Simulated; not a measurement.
# Rb2PtSi6, r2SCAN0: a self-consistent calculation at fixed positions

Program: an electronic-structure code (development build), plane waves with its own PAW datasets. The cell is a known structure type with other elements put in, at an estimated volume. It was generated, and needn't be a real material.

## Input

Lengths are in Å, energies in eV and positions fractional. Keys for the starting density, mixing and convergence are left out.

```yaml
crystal:
  lattice:
    - [0.0, 4.470938, 4.470938]
    - [4.470938, 0.0, 4.470938]
    - [4.470938, 4.470938, 0.0]
  atoms:
    - { symbol: Rb, position: [0.25, 0.25, 0.25] }
    - { symbol: Rb, position: [0.75, 0.75, 0.75] }
    - { symbol: Pt, position: [0.0, 0.0, 0.0] }
    - { symbol: Si, position: [0.76, 0.24, 0.24] }
    - { symbol: Si, position: [0.24, 0.76, 0.24] }
    - { symbol: Si, position: [0.24, 0.76, 0.76] }
    - { symbol: Si, position: [0.76, 0.24, 0.76] }
    - { symbol: Si, position: [0.24, 0.24, 0.76] }
    - { symbol: Si, position: [0.76, 0.76, 0.24] }
kpoints:
  mp_grid: { grid: [2, 2, 2], shift: [0, 0, 0] }
magnetization:
  spin_polarized: false
scf:
  occupations: { method: fermi_dirac }
hamiltonian:
  pseudopotentials: { kind: paw }
  xc: r2scan0
basis:
  ecutwfc: 500
```

## Result

The hybrid ran on the mesh above. Its free energy and density were then corrected to a 4×4×4 mesh, by adding the change that an r2SCAN run showed between the two meshes.

- Free energy: -22909.7302 eV per cell, -2545.5256 eV per atom (its zero depends on the PAW datasets)
- Valence electrons: 60
- k-points at the start of the run: 3
- Spin: not polarised

Electrons near each atom are the smooth valence density's integral over a sphere (radii in Å: Rb 1.40, Pt 1.40, Si 1.40). The spheres may overlap, only waves up to 11 Å⁻¹ are summed, and the values aren't ionic charges.

| Atom | Electrons |
|---|---|
| Rb 1 | 7.66 |
| Rb 2 | 7.66 |
| Pt 3 | 18.52 |
| Si 4 | 3.41 |
| Si 5 | 3.41 |
| Si 6 | 3.41 |
| Si 7 | 3.41 |
| Si 8 | 3.41 |
| Si 9 | 3.41 |

Long-wave Fourier components of the smooth valence density, as its integral over the cell times exp(-iG·r), in electrons:

| h k l | d, Å | Re | Im |
|---|---|---|---|
| 0 0 1 | 5.163 | 15.8 | 0.00 |
| 0 1 0 | 5.163 | 15.8 | 0.00 |
| 1 0 0 | 5.163 | 15.8 | 0.00 |
| 1 1 1 | 5.163 | 15.8 | 0.00 |
| 0 1 1 | 4.471 | 6.36 | 0.00 |
| 1 0 1 | 4.471 | 6.36 | 0.00 |
| 1 1 0 | 4.471 | 6.36 | 0.00 |
| 0 1 -1 | 3.161 | 17.9 | 0.00 |
| 1 0 -1 | 3.161 | 17.9 | 0.00 |
| 1 1 2 | 3.161 | 17.9 | 0.00 |
| 1 2 1 | 3.161 | 17.9 | 0.00 |
| 1 -1 0 | 3.161 | 17.9 | 0.00 |
| 2 1 1 | 3.161 | 17.9 | 0.00 |
| 0 1 2 | 2.696 | 9.80 | 0.00 |

This state isn't known to be the ground state.
